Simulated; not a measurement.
# Ba5Cd2Pb4O2, a composed functional: a self-consistent calculation at fixed positions

Program: an electronic-structure code (development build), plane waves with its own PAW datasets. The cell is a known structure type with other elements put in, at an estimated volume. It was generated, and needn't be a real material.

## Input

Lengths are in Å, energies in eV and positions fractional. Keys for the starting density, mixing and convergence are left out.

```yaml
crystal:
  lattice:
    - [0.0, 5.03453, 0.0]
    - [8.810095, -2.517265, 0.0]
    - [-0.352608, 2.517265, -9.210986]
  atoms:
    - { symbol: Ba, position: [0.02659, 0.3501, 0.29692] }
    - { symbol: Ba, position: [0.97341, 0.6499, 0.70308] }
    - { symbol: Ba, position: [0.2997, 0.94944, 0.35004] }
    - { symbol: Ba, position: [0.7003, 0.05056, 0.64996] }
    - { symbol: Ba, position: [0.0, 0.0, 0.0] }
    - { symbol: Cd, position: [0.26114, 0.39981, 0.87753] }
    - { symbol: Cd, position: [0.73886, 0.60019, 0.12247] }
    - { symbol: Pb, position: [0.36548, 0.72058, 0.98962] }
    - { symbol: Pb, position: [0.63452, 0.27942, 0.01038] }
    - { symbol: Pb, position: [0.39272, 0.35212, 0.56668] }
    - { symbol: Pb, position: [0.60728, 0.64788, 0.43332] }
    - { symbol: O, position: [0.1297, 0.9462, 0.6868] }
    - { symbol: O, position: [0.8703, 0.0538, 0.3132] }
kpoints:
  mp_grid: { grid: [4, 2, 2], shift: [0.5, 0.5, 0.5] }
magnetization:
  spin_polarized: false
scf:
  occupations: { method: fermi_dirac, width: 0.0131 }
  lower_state_search: "off"
hamiltonian:
  pseudopotentials: { kind: paw }
  xc:
    exchange: { pbe: { weight: 1.0, kappa: 1.085, mu: 0.1981 } }
    correlation: pbe
basis:
  ecutwfc: 420
```

## Result

- Free energy: -94790.5280 eV per cell, -7291.5791 eV per atom (its zero depends on the PAW datasets)
- Energy extrapolated to zero smearing: -94790.5248 eV per cell
- Valence electrons: 158
- k-points at the start of the run: 8
- Spin: not polarised

Electrons near each atom are the smooth valence density's integral over a sphere (radii in Å: Ba 1.40, Cd 1.40, Pb 1.40, O 0.95). The spheres may overlap, only waves up to 11 Å⁻¹ are summed, and the values aren't ionic charges.

| Atom | Electrons |
|---|---|
| Ba 1 | 7.40 |
| Ba 2 | 7.40 |
| Ba 3 | 7.37 |
| Ba 4 | 7.37 |
| Ba 5 | 7.39 |
| Cd 6 | 18.75 |
| Cd 7 | 18.75 |
| Pb 8 | 12.11 |
| Pb 9 | 12.11 |
| Pb 10 | 12.13 |
| Pb 11 | 12.13 |
| O 12 | 5.53 |
| O 13 | 5.53 |

Long-wave Fourier components of the smooth valence density, as its integral over the cell times exp(-iG·r), in electrons:

| h k l | d, Å | Re | Im |
|---|---|---|---|
| 0 0 1 | 9.211 | 18.4 | 0.00 |
| 0 1 0 | 8.804 | -24.9 | 0.00 |
| 0 1 -1 | 6.489 | -24.6 | 0.00 |
| 0 1 1 | 6.246 | -5.09 | 0.00 |
| 1 0 0 | 4.694 | -11.0 | 0.00 |
| 1 -1 1 | 4.694 | -11.0 | 0.00 |
| 1 0 1 | 4.670 | 27.0 | 0.00 |
| 1 -1 0 | 4.670 | 27.0 | 0.00 |
| 0 0 2 | 4.606 | 20.5 | 0.00 |
| 0 2 0 | 4.402 | 5.11 | 0.00 |
| 0 1 -2 | 4.146 | -20.6 | 0.00 |
| 0 2 -1 | 4.032 | 11.5 | 0.00 |
| 0 1 2 | 4.018 | -3.05 | 0.00 |
| 0 2 1 | 3.914 | -27.5 | 0.00 |

This state isn't known to be the ground state.
